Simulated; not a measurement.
# Ag2Se4Al2WK3F6, BLYP: a self-consistent calculation at fixed positions

Program: an electronic-structure code (development build), plane waves with its own PAW datasets. The cell is a stack of two films. It was generated, and needn't be a real material.

## Input

Lengths are in Å, energies in eV and positions fractional. Keys for the starting density, mixing and convergence are left out.

```yaml
crystal:
  lattice:
    - [6.250883, -0.071352, 0.039855]
    - [3.057906, 5.790163, 0.05958]
    - [0.073291, 0.077039, 11.115019]
  atoms:
    - { symbol: Ag, position: [0.416849, 0.451895, 0.151949] }
    - { symbol: Ag, position: [0.720482, 0.835896, 0.036305] }
    - { symbol: Se, position: [0.717548, 0.384534, 0.33426] }
    - { symbol: Se, position: [0.399749, 0.98745, 0.437275] }
    - { symbol: Se, position: [0.293122, 0.139765, 0.095312] }
    - { symbol: Se, position: [0.004006, 0.76963, 0.22385] }
    - { symbol: Al, position: [0.789062, 0.689272, 0.388665] }
    - { symbol: Al, position: [0.107132, 0.061928, 0.272188] }
    - { symbol: W, position: [0.634619, 0.832704, 0.676653] }
    - { symbol: K, position: [0.972314, 0.165047, 0.786296] }
    - { symbol: K, position: [0.305188, 0.497109, 0.563737] }
    - { symbol: K, position: [0.303382, 0.491458, 0.89865] }
    - { symbol: F, position: [0.909795, 0.698939, 0.767573] }
    - { symbol: F, position: [0.771632, 0.969259, 0.585609] }
    - { symbol: F, position: [0.366758, 0.973726, 0.589499] }
    - { symbol: F, position: [0.510364, 0.700116, 0.764166] }
    - { symbol: F, position: [0.496167, 0.110185, 0.764249] }
    - { symbol: F, position: [0.774016, 0.565909, 0.584344] }
kpoints:
  mp_grid: { grid: [3, 3, 2], shift: [0.5, 0.0, 0.5] }
magnetization:
  spin_polarized: false
scf:
  occupations: { method: fermi_dirac }
  lower_state_search: "off"
hamiltonian:
  pseudopotentials: { kind: paw }
  xc: blyp
basis:
  ecutwfc: 420
```

## Result

- Free energy: -58119.7407 eV per cell, -3228.8745 eV per atom (its zero depends on the PAW datasets)
- Energy extrapolated to zero smearing: -58119.5762 eV per cell
- Valence electrons: 191
- k-points at the start of the run: 9
- Spin: not polarised

Electrons near each atom are the smooth valence density's integral over a sphere (radii in Å: Ag 1.40, Se 1.40, Al 1.40, W 1.40, K 1.40, F 0.96). The spheres may overlap, only waves up to 11 Å⁻¹ are summed, and the values aren't ionic charges.

| Atom | Electrons |
|---|---|
| Ag 1 | 18.06 |
| Ag 2 | 17.99 |
| Se 3 | 15.16 |
| Se 4 | 15.91 |
| Se 5 | 15.10 |
| Se 6 | 15.19 |
| Al 7 | 2.20 |
| Al 8 | 2.18 |
| W 9 | 14.94 |
| K 10 | 7.78 |
| K 11 | 7.81 |
| K 12 | 7.88 |
| F 13 | 6.82 |
| F 14 | 6.83 |
| F 15 | 7.04 |
| F 16 | 6.93 |
| F 17 | 6.79 |
| F 18 | 6.80 |

Long-wave Fourier components of the smooth valence density, as its integral over the cell times exp(-iG·r), in electrons:

| h k l | d, Å | Re | Im |
|---|---|---|---|
| 0 0 1 | 11.114 | -1.21 | -7.54 |
| 0 1 0 | 5.824 | 10.6 | 21.5 |
| 1 0 0 | 5.561 | -34.8 | 8.10 |
| 0 0 2 | 5.557 | -13.1 | -33.5 |
| 1 1 0 | 5.455 | -33.3 | 10.2 |
| 0 1 1 | 5.189 | -20.1 | 10.5 |
| 0 1 -1 | 5.129 | 6.47 | -14.8 |
| 1 0 1 | 4.983 | -5.90 | -14.4 |
| 1 0 -1 | 4.963 | 17.6 | -4.91 |
| 1 1 1 | 4.932 | 6.96 | 4.82 |
| 1 1 -1 | 4.862 | -13.1 | 46.3 |
| 0 1 2 | 4.049 | 29.3 | -9.67 |
| 0 1 -2 | 3.993 | 2.09 | 4.00 |
| 1 0 2 | 3.941 | -21.8 | 1.91 |

This state isn't known to be the ground state.
